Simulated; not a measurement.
# GeRbI3Si2Ag2Sr, PBE: a self-consistent calculation at fixed positions

Program: an electronic-structure code (development build), plane waves with its own PAW datasets. The cell is a stack of two films. It was generated, and needn't be a real material.

## Input

Lengths are in Å, energies in eV and positions fractional. Keys for the starting density, mixing and convergence are left out.

```yaml
crystal:
  lattice:
    - [6.151732, 0.090729, -0.003249]
    - [0.091535, 6.079037, -0.05933]
    - [-0.005149, -0.093195, 9.361336]
  atoms:
    - { symbol: Ge, position: [0.156207, 0.217517, 0.155393] }
    - { symbol: Rb, position: [0.634413, 0.731434, 0.465592] }
    - { symbol: I, position: [0.145814, 0.241426, 0.428368] }
    - { symbol: I, position: [0.629878, 0.188958, 0.152025] }
    - { symbol: I, position: [0.115792, 0.706525, 0.143554] }
    - { symbol: Si, position: [0.855231, 0.564448, 0.961018] }
    - { symbol: Si, position: [0.186796, 0.026558, 0.792285] }
    - { symbol: Ag, position: [0.872578, 0.762216, 0.715933] }
    - { symbol: Ag, position: [0.938415, 0.255959, 0.691067] }
    - { symbol: Sr, position: [0.398822, 0.515071, 0.728205] }
kpoints:
  mp_grid: { grid: [3, 3, 2], shift: [0.0, 0.5, 0.0] }
magnetization:
  spin_polarized: false
scf:
  occupations: { method: fermi_dirac }
  lower_state_search: "off"
hamiltonian:
  pseudopotentials: { kind: paw }
  xc: pbe
basis:
  ecutwfc: 420
```

## Result

- Free energy: -50095.6018 eV per cell, -5009.5602 eV per atom (its zero depends on the PAW datasets)
- Energy extrapolated to zero smearing: -50095.4909 eV per cell
- Valence electrons: 130
- k-points at the start of the run: 10
- Spin: not polarised

Electrons near each atom are the smooth valence density's integral over a sphere (radii in Å: Ge 1.40, Rb 1.40, I 1.40, Si 1.40, Ag 1.40, Sr 1.40). The spheres may overlap, only waves up to 11 Å⁻¹ are summed, and the values aren't ionic charges.

| Atom | Electrons |
|---|---|
| Ge 1 | 12.63 |
| Rb 2 | 7.49 |
| I 3 | 15.17 |
| I 4 | 15.05 |
| I 5 | 15.13 |
| Si 6 | 2.95 |
| Si 7 | 3.14 |
| Ag 8 | 18.09 |
| Ag 9 | 18.17 |
| Sr 10 | 7.98 |

Long-wave Fourier components of the smooth valence density, as its integral over the cell times exp(-iG·r), in electrons:

| h k l | d, Å | Re | Im |
|---|---|---|---|
| 0 0 1 | 9.360 | -2.88 | 2.54 |
| 1 0 0 | 6.150 | 36.5 | -2.13 |
| 0 1 0 | 6.076 | -2.65 | -18.1 |
| 0 1 -1 | 5.143 | 17.2 | 11.6 |
| 1 0 -1 | 5.141 | 18.0 | -15.4 |
| 1 0 1 | 5.138 | -26.3 | 9.27 |
| 0 1 1 | 5.051 | -14.1 | -4.22 |
| 0 0 2 | 4.680 | -30.8 | -40.3 |
| 1 1 0 | 4.388 | -11.6 | -0.40 |
| 1 -1 0 | 4.259 | 13.7 | 7.82 |
| 1 1 -1 | 3.996 | 3.93 | 18.2 |
| 1 1 1 | 3.951 | 20.3 | 23.8 |
| 1 -1 1 | 3.896 | -28.7 | -4.63 |
| 1 -1 -1 | 3.857 | -14.6 | -32.9 |

This state isn't known to be the ground state.
